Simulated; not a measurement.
# O6Ga2In2, r2SCAN: a self-consistent calculation at fixed positions

Program: an electronic-structure code (development build), plane waves with its own PAW datasets. The cell is a slab in vacuum. It was generated, and needn't be a real material.

## Input

Lengths are in Å, energies in eV and positions fractional. Keys for the starting density, mixing and convergence are left out.

```yaml
crystal:
  lattice:
    - [12.3368, 0.0, 0.0]
    - [0.428201, -3.206971, 0.0]
    - [0.0, 0.0, 19.11316057]
  atoms:
    - { symbol: O, position: [0.078023, 0.28966, 0.44471975] }
    - { symbol: O, position: [0.575172, 0.53896, 0.47466297] }
    - { symbol: O, position: [0.401782, 0.11997, 0.49169992] }
    - { symbol: O, position: [0.886819, 0.358265, 0.51344566] }
    - { symbol: O, position: [0.222013, 0.714734, 0.51778555] }
    - { symbol: O, position: [0.745548, 0.951951, 0.44508068] }
    - { symbol: Ga, position: [0.230308, 0.19605, 0.4700987] }
    - { symbol: Ga, position: [0.726943, 0.427452, 0.49330811] }
    - { symbol: In, position: [0.981095, 0.837094, 0.48520247] }
    - { symbol: In, position: [0.444343, 0.57302, 0.55528025] }
kpoints:
  mp_grid: { grid: [2, 6, 1], shift: [0.5, 0.5, 0.0] }
magnetization:
  spin_polarized: false
scf:
  occupations: { method: fermi_dirac }
  lower_state_search: "off"
hamiltonian:
  pseudopotentials: { kind: paw }
  xc: r2scan
efield:
  axis: 3
  dipole_correction: true
  amplitude: -0.064
basis:
  ecutwfc: 500
```

## Result

- Free energy: -22209.5063 eV per cell, -2220.9506 eV per atom (its zero depends on the PAW datasets)
- Energy extrapolated to zero smearing: -22209.4130 eV per cell
- Valence electrons: 88
- k-points at the start of the run: 6
- Spin: not polarised

Electrons near each atom are the smooth valence density's integral over a sphere (radii in Å: O 0.95, Ga 1.40, In 1.40). The spheres may overlap, only waves up to 11 Å⁻¹ are summed, and the values aren't ionic charges.

| Atom | Electrons |
|---|---|
| O 1 | 5.68 |
| O 2 | 5.46 |
| O 3 | 5.63 |
| O 4 | 5.72 |
| O 5 | 5.70 |
| O 6 | 5.64 |
| Ga 7 | 12.70 |
| Ga 8 | 12.89 |
| In 9 | 11.54 |
| In 10 | 11.46 |

Long-wave Fourier components of the smooth valence density, as its integral over the cell times exp(-iG·r), in electrons:

| h k l | d, Å | Re | Im |
|---|---|---|---|
| 0 0 1 | 19.113 | -85.1 | -4.01 |
| 1 0 0 | 12.228 | 0.81 | -2.32 |
| 1 0 1 | 10.300 | 0.38 | -3.23 |
| 1 0 -1 | 10.300 | -2.68 | 7.33 |
| 0 0 2 | 9.557 | 76.9 | 7.83 |
| 1 0 2 | 7.530 | -0.64 | 8.15 |
| 1 0 -2 | 7.530 | 4.73 | -10.8 |
| 0 0 3 | 6.371 | -65.1 | -11.2 |
| 2 0 0 | 6.114 | -4.86 | 2.82 |
| 2 0 1 | 5.823 | -0.17 | 1.22 |
| 2 0 -1 | 5.823 | 10.4 | -6.71 |
| 1 0 3 | 5.650 | 0.05 | -11.6 |
| 1 0 -3 | 5.650 | -6.39 | 12.0 |
| 2 0 2 | 5.150 | 3.90 | -4.66 |

This state isn't known to be the ground state.
